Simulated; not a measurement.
# Nb4O5FK, PBE: a self-consistent calculation at fixed positions

Program: an electronic-structure code (development build), plane waves with its own PAW datasets. The cell matches entry 1520792 of the Crystallography Open Database, at 0.976 times its volume per atom.

## Input

Lengths are in Å, energies in eV and positions fractional. Keys for the starting density, mixing and convergence are left out.

```yaml
crystal:
  lattice:
    - [4.121866, 0.0, 0.0]
    - [0.0, 4.121866, 0.0]
    - [0.0, 0.0, 8.310198]
  atoms:
    - { symbol: Nb, position: [0.5, 0.0, 0.0] }
    - { symbol: Nb, position: [0.0, 0.5, 0.0] }
    - { symbol: O, position: [0.0, 0.0, 0.0] }
    - { symbol: Nb, position: [0.5, 0.5, 0.2396] }
    - { symbol: Nb, position: [0.5, 0.5, 0.7604] }
    - { symbol: F, position: [0.5, 0.5, 0.5] }
    - { symbol: O, position: [0.0, 0.5, 0.252] }
    - { symbol: O, position: [0.5, 0.0, 0.252] }
    - { symbol: O, position: [0.0, 0.5, 0.748] }
    - { symbol: O, position: [0.5, 0.0, 0.748] }
    - { symbol: K, position: [0.0, 0.0, 0.5] }
kpoints:
  mp_grid: { grid: [5, 5, 2], shift: [0.5, 0.5, 0.0] }
magnetization:
  spin_polarized: false
scf:
  occupations: { method: fermi_dirac }
  lower_state_search: "off"
hamiltonian:
  pseudopotentials: { kind: paw }
  xc: pbe
basis:
  ecutwfc: 420
```

## Result

- Free energy: -23402.7416 eV per cell, -2127.5220 eV per atom (its zero depends on the PAW datasets)
- Energy extrapolated to zero smearing: -23402.6990 eV per cell
- Valence electrons: 98
- k-points at the start of the run: 12
- Spin: not polarised

Electrons near each atom are the smooth valence density's integral over a sphere (radii in Å: Nb 1.40, O 0.95, F 0.96, K 1.40). The spheres may overlap, only waves up to 11 Å⁻¹ are summed, and the values aren't ionic charges.

| Atom | Electrons |
|---|---|
| Nb 1 | 11.91 |
| Nb 2 | 11.91 |
| O 3 | 5.86 |
| Nb 4 | 11.74 |
| Nb 5 | 11.74 |
| F 6 | 6.74 |
| O 7 | 5.76 |
| O 8 | 5.76 |
| O 9 | 5.76 |
| O 10 | 5.76 |
| K 11 | 7.86 |

Long-wave Fourier components of the smooth valence density, as the integral over the cell of the density times exp(-iG·r), in electrons:

| h k l | d, Å | Re | Im |
|---|---|---|---|
| 0 0 1 | 8.310 | 15.7 | 0.00 |
| 0 0 2 | 4.155 | -2.52 | 0.00 |
| 0 1 0 | 4.122 | -12.6 | 0.00 |
| 1 0 0 | 4.122 | -12.6 | 0.00 |
| 0 1 1 | 3.693 | 3.49 | 0.00 |
| 0 1 -1 | 3.693 | 3.49 | 0.00 |
| 1 0 1 | 3.693 | 3.49 | 0.00 |
| 1 0 -1 | 3.693 | 3.49 | 0.00 |
| 0 1 2 | 2.926 | 16.5 | 0.00 |
| 0 1 -2 | 2.926 | 16.5 | 0.00 |
| 1 0 2 | 2.926 | 16.5 | 0.00 |
| 1 0 -2 | 2.926 | 16.5 | 0.00 |
| 1 1 0 | 2.915 | -2.77 | 0.00 |
| 1 -1 0 | 2.915 | -2.77 | 0.00 |

This state isn't known to be the ground state.
